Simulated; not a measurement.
# Cu2Ir5S8, PBE +U: a self-consistent calculation at fixed positions

Program: an electronic-structure code (development build), plane waves with its own PAW datasets. The cell is a crystal's, with a point defect. It was generated, and needn't be a real material.

## Input

Lengths are in Å, energies in eV and positions fractional. Keys for the starting density, mixing and convergence are left out.

```yaml
crystal:
  lattice:
    - [0.057148, 7.081886, 0.109011]
    - [7.246664, 0.057148, 0.012805]
    - [3.642555, 3.489911, -4.867268]
  atoms:
    - { symbol: Cu, position: [0.022977, 0.034134, 0.963154], spin: 1.0 }
    - { symbol: Cu, position: [0.731877, 0.245585, 0.508364], spin: 1.0 }
    - { symbol: Ir, position: [0.871167, 0.622298, 0.747407], spin: 1.0 }
    - { symbol: Ir, position: [0.384942, 0.609626, 0.268655], spin: 1.0 }
    - { symbol: Ir, position: [0.355084, 0.625728, 0.759335], spin: 1.0 }
    - { symbol: Ir, position: [0.372724, 0.117498, 0.264046], spin: 1.0 }
    - { symbol: S, position: [0.621663, 0.36338, 0.238322] }
    - { symbol: S, position: [0.147909, 0.419407, 0.704885] }
    - { symbol: S, position: [0.17751, 0.411013, 0.183058] }
    - { symbol: S, position: [0.132273, 0.883756, 0.7216] }
    - { symbol: S, position: [0.112413, 0.847726, 0.284638] }
    - { symbol: S, position: [0.624398, 0.379579, 0.773873] }
    - { symbol: S, position: [0.611497, 0.857566, 0.278887] }
    - { symbol: S, position: [0.633566, 0.859586, 0.758953] }
    - { symbol: Ir, position: [0.771446, 0.971365, 0.39771], spin: 1.0 }
kpoints:
  mp_grid: { grid: [3, 3, 4], shift: [0.0, 0.5, 0.5] }
magnetization:
  spin_polarized: true
scf:
  occupations: { method: fermi_dirac }
  lower_state_search: "off"
hamiltonian:
  pseudopotentials: { kind: paw }
  xc: pbe
  hubbard:
    projectors: all-electron-ortho-atomic
    sites: [{ species: Cu, l: d, u_eff: 2.33 }]
basis:
  ecutwfc: 420
```

## Result

- Free energy: -80140.4563 eV per cell, -5342.6971 eV per atom (its zero depends on the PAW datasets)
- Energy extrapolated to zero smearing: -80140.3410 eV per cell
- Valence electrons: 171
- k-points at the start of the run: 18
- Spin: collinear, with every site's spin moment under 0.01 μB

Electrons near each atom are the smooth valence density's integral over a sphere (radii in Å: Cu 1.40, Ir 1.40, S 1.32). The spheres may overlap, only waves up to 11 Å⁻¹ are summed, and the values aren't ionic charges.

| Atom | Electrons |
|---|---|
| Cu 1 | 18.90 |
| Cu 2 | 18.93 |
| Ir 3 | 16.22 |
| Ir 4 | 16.15 |
| Ir 5 | 16.36 |
| Ir 6 | 16.09 |
| S 7 | 5.57 |
| S 8 | 5.71 |
| S 9 | 5.66 |
| S 10 | 5.57 |
| S 11 | 5.55 |
| S 12 | 5.45 |
| S 13 | 5.93 |
| S 14 | 6.55 |
| Ir 15 | 17.04 |

Long-wave Fourier components of the smooth valence density, as its integral over the cell times exp(-iG·r), in electrons:

| h k l | d, Å | Re | Im |
|---|---|---|---|
| 0 1 0 | 5.846 | 8.24 | 3.96 |
| 1 0 0 | 5.837 | -4.49 | 6.83 |
| 0 1 1 | 5.828 | -15.7 | -15.6 |
| 1 0 1 | 5.665 | 6.15 | -3.53 |
| 1 1 1 | 5.104 | 9.09 | -14.4 |
| 1 -1 0 | 5.024 | 4.52 | 12.4 |
| 0 0 1 | 4.926 | -14.4 | -3.10 |
| 0 2 1 | 3.623 | 24.8 | -11.9 |
| 1 1 0 | 3.590 | 30.3 | 12.0 |
| 1 -1 -1 | 3.553 | 21.6 | -3.32 |
| 2 0 1 | 3.539 | 41.4 | -0.44 |
| 1 1 2 | 3.501 | 20.1 | 7.35 |
| 1 -1 1 | 3.483 | 33.7 | -6.99 |
| 1 2 1 | 3.099 | 33.6 | 17.5 |

This state isn't known to be the ground state.
